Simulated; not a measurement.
# Lu2O2I2, r2SCAN: a self-consistent calculation at fixed positions

Program: an electronic-structure code (development build), plane waves with its own PAW datasets. The cell is a known structure type with other elements put in, at an estimated volume. It was generated, and needn't be a real material.

## Input

Lengths are in Å, energies in eV and positions fractional. Keys for the starting density, mixing and convergence are left out.

```yaml
crystal:
  lattice:
    - [3.9611, 0.0, 0.0]
    - [0.0, 3.9611, 0.0]
    - [0.0, 0.0, 8.881937]
  atoms:
    - { symbol: Lu, position: [0.0, 0.5, 0.131] }
    - { symbol: Lu, position: [0.5, 0.0, 0.869] }
    - { symbol: O, position: [0.0, 0.0, 0.0] }
    - { symbol: O, position: [0.5, 0.5, 0.0] }
    - { symbol: I, position: [0.0, 0.5, 0.672] }
    - { symbol: I, position: [0.5, 0.0, 0.328] }
kpoints:
  mp_grid: { grid: [5, 5, 2], shift: [0.0, 0.0, 0.5] }
magnetization:
  spin_polarized: false
scf:
  occupations: { method: fermi_dirac, width: 0.0273 }
  lower_state_search: "off"
hamiltonian:
  pseudopotentials: { kind: paw }
  xc: r2scan
basis:
  ecutwfc: 500
```

## Result

- Free energy: -45692.4278 eV per cell, -7615.4046 eV per atom (its zero depends on the PAW datasets)
- Energy extrapolated to zero smearing: -45692.4278 eV per cell
- Valence electrons: 96
- k-points at the start of the run: 6
- Spin: not polarised

Electrons near each atom are the smooth valence density's integral over a sphere (radii in Å: Lu 1.40, O 0.95, I 1.40). The spheres may overlap, only waves up to 11 Å⁻¹ are summed, and the values aren't ionic charges.

| Atom | Electrons |
|---|---|
| Lu 1 | 22.79 |
| Lu 2 | 22.79 |
| O 3 | 5.74 |
| O 4 | 5.74 |
| I 5 | 15.17 |
| I 6 | 15.17 |

Long-wave Fourier components of the smooth valence density, as its integral over the cell times exp(-iG·r), in electrons:

| h k l | d, Å | Re | Im |
|---|---|---|---|
| 0 0 1 | 8.882 | 28.9 | 0.00 |
| 0 0 2 | 4.441 | -6.76 | 0.00 |
| 0 1 1 | 3.618 | 0.00 | 6.88 |
| 0 1 -1 | 3.618 | 0.00 | -6.88 |
| 1 0 1 | 3.618 | 0.00 | -6.88 |
| 1 0 -1 | 3.618 | 0.00 | 6.88 |
| 0 0 3 | 2.961 | 2.19 | 0.00 |
| 0 1 2 | 2.956 | 0.00 | 50.6 |
| 0 1 -2 | 2.956 | 0.00 | -50.6 |
| 1 0 2 | 2.956 | 0.00 | -50.6 |
| 1 0 -2 | 2.956 | 0.00 | 50.6 |
| 1 1 0 | 2.801 | -43.1 | 0.00 |
| 1 -1 0 | 2.801 | -43.1 | 0.00 |
| 1 1 1 | 2.671 | -4.79 | 0.00 |

This state isn't known to be the ground state.
